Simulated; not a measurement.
# Ni2Th2, LDA with spin-orbit coupling: a self-consistent calculation at fixed positions

Program: an electronic-structure code (development build), plane waves with its own PAW datasets. The cell is a known structure type with other elements put in, then strained and with its atoms displaced. It was generated, and needn't be a real material.

## Input

Lengths are in Å, energies in eV and positions fractional. Keys for the starting density, mixing and convergence are left out.

```yaml
crystal:
  lattice:
    - [3.270026, 0.041715, 0.1112]
    - [-0.553936, 5.332463, -0.163781]
    - [0.158802, -0.12809, 4.792657]
  atoms:
    - { symbol: Ni, position: [0.958553, 0.81005, 0.205797] }
    - { symbol: Ni, position: [0.047374, 0.205273, 0.7682] }
    - { symbol: Th, position: [0.505559, 0.234782, 0.209234] }
    - { symbol: Th, position: [0.393703, 0.753373, 0.741259] }
kpoints:
  mp_grid: { grid: [6, 4, 4], shift: [0.5, 0.5, 0.0] }
magnetization:
  noncollinear: true
  spin_orbit: true
scf:
  occupations: { method: fermi_dirac }
hamiltonian:
  pseudopotentials: { kind: paw_fr }
  xc: lda
basis:
  ecutwfc: 420
```

## Result

- Free energy: -37432.5823 eV per cell, -9358.1456 eV per atom (its zero depends on the PAW datasets)
- Energy extrapolated to zero smearing: -37432.5205 eV per cell
- Valence electrons: 60
- k-points at the start of the run: 48
- Spin: spinor wavefunctions, with every site's spin moment under 0.01 μB

Electrons near each atom are the smooth valence density's integral over a sphere (radii in Å: Ni 1.38, Th 1.40). The spheres may overlap, only waves up to 11 Å⁻¹ are summed, and the values aren't ionic charges.

| Atom | Electrons |
|---|---|
| Ni 1 | 17.85 |
| Ni 2 | 17.86 |
| Th 3 | 8.75 |
| Th 4 | 8.73 |

Long-wave Fourier components of the smooth valence density, as the integral over the cell of the density times exp(-iG·r), in electrons:

| h k l | d, Å | Re | Im |
|---|---|---|---|
| 0 1 0 | 5.333 | 11.6 | -0.48 |
| 0 0 1 | 4.779 | 7.77 | 0.75 |
| 0 1 -1 | 3.660 | -14.7 | 2.05 |
| 0 1 1 | 3.466 | 19.2 | -0.95 |
| 1 0 0 | 3.252 | 19.3 | -3.16 |
| 1 -1 0 | 2.892 | 12.6 | -0.36 |
| 1 0 1 | 2.769 | 13.4 | 1.45 |
| 1 1 0 | 2.674 | 2.85 | 0.51 |
| 0 2 0 | 2.667 | -25.9 | 1.53 |
| 1 0 -1 | 2.615 | -4.46 | -0.19 |
| 1 -1 1 | 2.572 | -21.8 | -4.02 |
| 0 0 2 | 2.390 | -25.7 | -4.87 |
| 1 -1 -1 | 2.387 | 25.4 | -0.70 |
| 0 2 -1 | 2.385 | -17.6 | 3.19 |

This state isn't known to be the ground state.
